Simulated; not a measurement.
# CaMg2As2, PBE: a self-consistent calculation at fixed positions

Program: an electronic-structure code (development build), plane waves with its own PAW datasets. The cell is strained, with displaced atoms. It was generated, and needn't be a real material.

## Input

Lengths are in Å, energies in eV and positions fractional. Keys for the starting density, mixing and convergence are left out.

```yaml
crystal:
  lattice:
    - [2.230721, 3.867283, -0.021964]
    - [-2.203955, 3.85183, -0.001414]
    - [-0.033761, -0.022173, 7.339268]
  atoms:
    - { symbol: Ca, position: [0.908695, 0.017655, 0.998196] }
    - { symbol: Mg, position: [0.35614, 0.287637, 0.634857] }
    - { symbol: Mg, position: [0.6676, 0.685653, 0.33426] }
    - { symbol: As, position: [0.363376, 0.31377, 0.232362] }
    - { symbol: As, position: [0.598363, 0.666265, 0.78182] }
kpoints:
  mp_grid: { grid: [5, 5, 3], shift: [0.0, 0.0, 0.0] }
magnetization:
  spin_polarized: false
scf:
  occupations: { method: fermi_dirac }
  lower_state_search: "off"
hamiltonian:
  pseudopotentials: { kind: paw }
  xc: pbe
basis:
  ecutwfc: 420
```

## Result

- Free energy: -15380.6951 eV per cell, -3076.1390 eV per atom (its zero depends on the PAW datasets)
- Energy extrapolated to zero smearing: -15380.6949 eV per cell
- Valence electrons: 60
- k-points at the start of the run: 38
- Spin: not polarised

Electrons near each atom are the smooth valence density's integral over a sphere (radii in Å: Ca 1.40, Mg 1.40, As 1.40). The spheres may overlap, only waves up to 11 Å⁻¹ are summed, and the values aren't ionic charges.

| Atom | Electrons |
|---|---|
| Ca 1 | 8.46 |
| Mg 2 | 8.86 |
| Mg 3 | 8.91 |
| As 4 | 14.18 |
| As 5 | 14.11 |

Long-wave Fourier components of the smooth valence density, as the integral over the cell of the density times exp(-iG·r), in electrons:

| h k l | d, Å | Re | Im |
|---|---|---|---|
| 0 0 1 | 7.339 | 2.38 | -1.10 |
| 1 1 0 | 3.859 | -9.78 | 1.75 |
| 1 0 0 | 3.857 | -20.3 | 2.22 |
| 0 1 0 | 3.834 | -8.64 | -1.82 |
| 0 0 2 | 3.670 | -19.9 | 1.18 |
| 1 0 -1 | 3.429 | 12.1 | 6.17 |
| 1 1 -1 | 3.424 | -0.90 | -3.53 |
| 1 1 1 | 3.408 | 21.0 | 5.15 |
| 0 1 1 | 3.405 | -0.83 | 1.55 |
| 1 0 1 | 3.399 | 3.02 | 2.51 |
| 0 1 -1 | 3.391 | 15.2 | 1.27 |
| 1 0 -2 | 2.673 | 33.2 | 2.66 |
| 1 1 -2 | 2.667 | -3.43 | 3.37 |
| 0 1 2 | 2.658 | -2.49 | -3.47 |

This state isn't known to be the ground state.
